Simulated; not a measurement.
# Au2Cs2, PBE0: a self-consistent calculation at fixed positions

Program: an electronic-structure code (development build), plane waves with its own PAW datasets. The cell is strained, with displaced atoms. It was generated, and needn't be a real material.

## Input

Lengths are in Å, energies in eV and positions fractional. Keys for the starting density, mixing and convergence are left out.

```yaml
crystal:
  lattice:
    - [4.273333, -0.110737, -4.335811]
    - [0.020013, 4.189797, 0.130751]
    - [4.36597, 0.150764, 4.428448]
  atoms:
    - { symbol: Au, position: [0.997641, 0.977229, 0.990443] }
    - { symbol: Au, position: [0.500441, 0.012295, 0.477805] }
    - { symbol: Cs, position: [0.984361, 0.48744, 0.502699] }
    - { symbol: Cs, position: [0.514046, 0.469568, 0.996921] }
kpoints:
  mp_grid: { grid: [2, 3, 2], shift: [0, 0, 0] }
magnetization:
  spin_polarized: false
scf:
  occupations: { method: gaussian, width: 0.0273 }
hamiltonian:
  pseudopotentials: { kind: paw }
  xc: pbe0
basis:
  ecutwfc: 420
```

## Result

The hybrid ran on the mesh above. Its free energy and density were then corrected to a 3×4×3 mesh, by adding the change that a PBE run showed between the two meshes.

- Free energy: -37649.1932 eV per cell, -9412.2983 eV per atom (its zero depends on the PAW datasets)
- Valence electrons: 56
- k-points at the start of the run: 8
- Spin: not polarised

Electrons near each atom are the smooth valence density's integral over a sphere (radii in Å: Au 1.40, Cs 1.40). The spheres may overlap, only waves up to 11 Å⁻¹ are summed, and the values aren't ionic charges.

| Atom | Electrons |
|---|---|
| Au 1 | 17.80 |
| Au 2 | 17.80 |
| Cs 3 | 6.69 |
| Cs 4 | 6.69 |

Long-wave Fourier components of the smooth valence density, as its integral over the cell times exp(-iG·r), in electrons:

| h k l | d, Å | Re | Im |
|---|---|---|---|
| 0 0 1 | 6.212 | 0.13 | -1.10 |
| 1 0 0 | 6.084 | -0.01 | 1.53 |
| 1 0 -1 | 4.375 | 20.0 | -2.88 |
| 1 0 1 | 4.319 | 19.9 | 3.12 |
| 0 1 0 | 4.184 | 19.8 | -0.35 |
| 0 1 1 | 3.552 | -0.17 | 1.30 |
| 1 -1 0 | 3.507 | -0.22 | -3.85 |
| 0 1 -1 | 3.394 | 0.30 | 3.61 |
| 1 1 0 | 3.390 | -0.08 | 2.84 |
| 1 -1 -1 | 3.120 | 30.5 | -3.91 |
| 0 0 2 | 3.106 | 30.2 | 4.84 |
| 2 0 0 | 3.042 | 29.9 | 0.35 |
| 1 1 1 | 3.018 | 29.4 | 4.12 |
| 1 -1 1 | 2.992 | 29.1 | 0.96 |

This state isn't known to be the ground state.
